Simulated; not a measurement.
# Y3Ag3Mg3, a composed functional: a self-consistent calculation at fixed positions

Program: an electronic-structure code (development build), plane waves with its own PAW datasets. The cell is a slab in vacuum. It was generated, and needn't be a real material.

## Input

Lengths are in Å, energies in eV and positions fractional. Keys for the starting density, mixing and convergence are left out.

```yaml
crystal:
  lattice:
    - [7.511681, 0.0, 0.0]
    - [-0.141333, 4.099136, 0.0]
    - [0.0, 0.0, 22.26614109]
  atoms:
    - { symbol: "Y", position: [0.319486, 0.48068, 0.40187681] }
    - { symbol: "Y", position: [0.707952, 0.498223, 0.51280817] }
    - { symbol: "Y", position: [0.212755, 0.617739, 0.55639365] }
    - { symbol: Ag, position: [0.940705, 0.998963, 0.59912963] }
    - { symbol: Ag, position: [0.446753, 0.012053, 0.47925208] }
    - { symbol: Ag, position: [0.937967, 0.564963, 0.38174554] }
    - { symbol: Mg, position: [0.664527, 0.043619, 0.39578105] }
    - { symbol: Mg, position: [0.563512, 0.0413, 0.61825446] }
    - { symbol: Mg, position: [0.046856, 0.026363, 0.46814547] }
kpoints:
  mp_grid: { grid: [3, 5, 1], shift: [0.5, 0.0, 0.0] }
magnetization:
  spin_polarized: false
scf:
  occupations: { method: fermi_dirac }
  lower_state_search: "off"
hamiltonian:
  pseudopotentials: { kind: paw }
  xc: { exchange: r2scan, correlation: pbe }
efield:
  axis: 3
  dipole_correction: true
  amplitude: -0.187
basis:
  ecutwfc: 500
```

## Result

- Free energy: -40163.9106 eV per cell, -4462.6567 eV per atom (its zero depends on the PAW datasets)
- Energy extrapolated to zero smearing: -40163.7971 eV per cell
- Valence electrons: 120
- k-points at the start of the run: 8
- Spin: not polarised

Electrons near each atom are the smooth valence density's integral over a sphere (radii in Å: Y 1.40, Ag 1.40, Mg 1.40). The spheres may overlap, only waves up to 11 Å⁻¹ are summed, and the values aren't ionic charges.

| Atom | Electrons |
|---|---|
| Y 1 | 8.82 |
| Y 2 | 8.76 |
| Y 3 | 8.79 |
| Ag 4 | 18.05 |
| Ag 5 | 18.36 |
| Ag 6 | 18.02 |
| Mg 7 | 8.98 |
| Mg 8 | 8.74 |
| Mg 9 | 9.01 |

Long-wave Fourier components of the smooth valence density, as the integral over the cell of the density times exp(-iG·r), in electrons:

| h k l | d, Å | Re | Im |
|---|---|---|---|
| 0 0 1 | 22.266 | -102 | -7.08 |
| 0 0 2 | 11.133 | 58.8 | 10.4 |
| 1 0 0 | 7.507 | 7.59 | 7.62 |
| 0 0 3 | 7.422 | -10.1 | -8.95 |
| 1 0 1 | 7.114 | -4.38 | -5.36 |
| 1 0 -1 | 7.114 | -3.39 | -3.13 |
| 1 0 2 | 6.224 | -4.05 | -4.69 |
| 1 0 -2 | 6.224 | -6.52 | -3.04 |
| 0 0 4 | 5.566 | -22.5 | 4.70 |
| 1 0 3 | 5.278 | 13.0 | 18.0 |
| 1 0 -3 | 5.278 | 17.4 | 5.72 |
| 1 0 4 | 4.471 | -17.9 | -27.0 |
| 1 0 -4 | 4.471 | -24.3 | -3.02 |
| 0 0 5 | 4.453 | 29.1 | -1.38 |

This state isn't known to be the ground state.
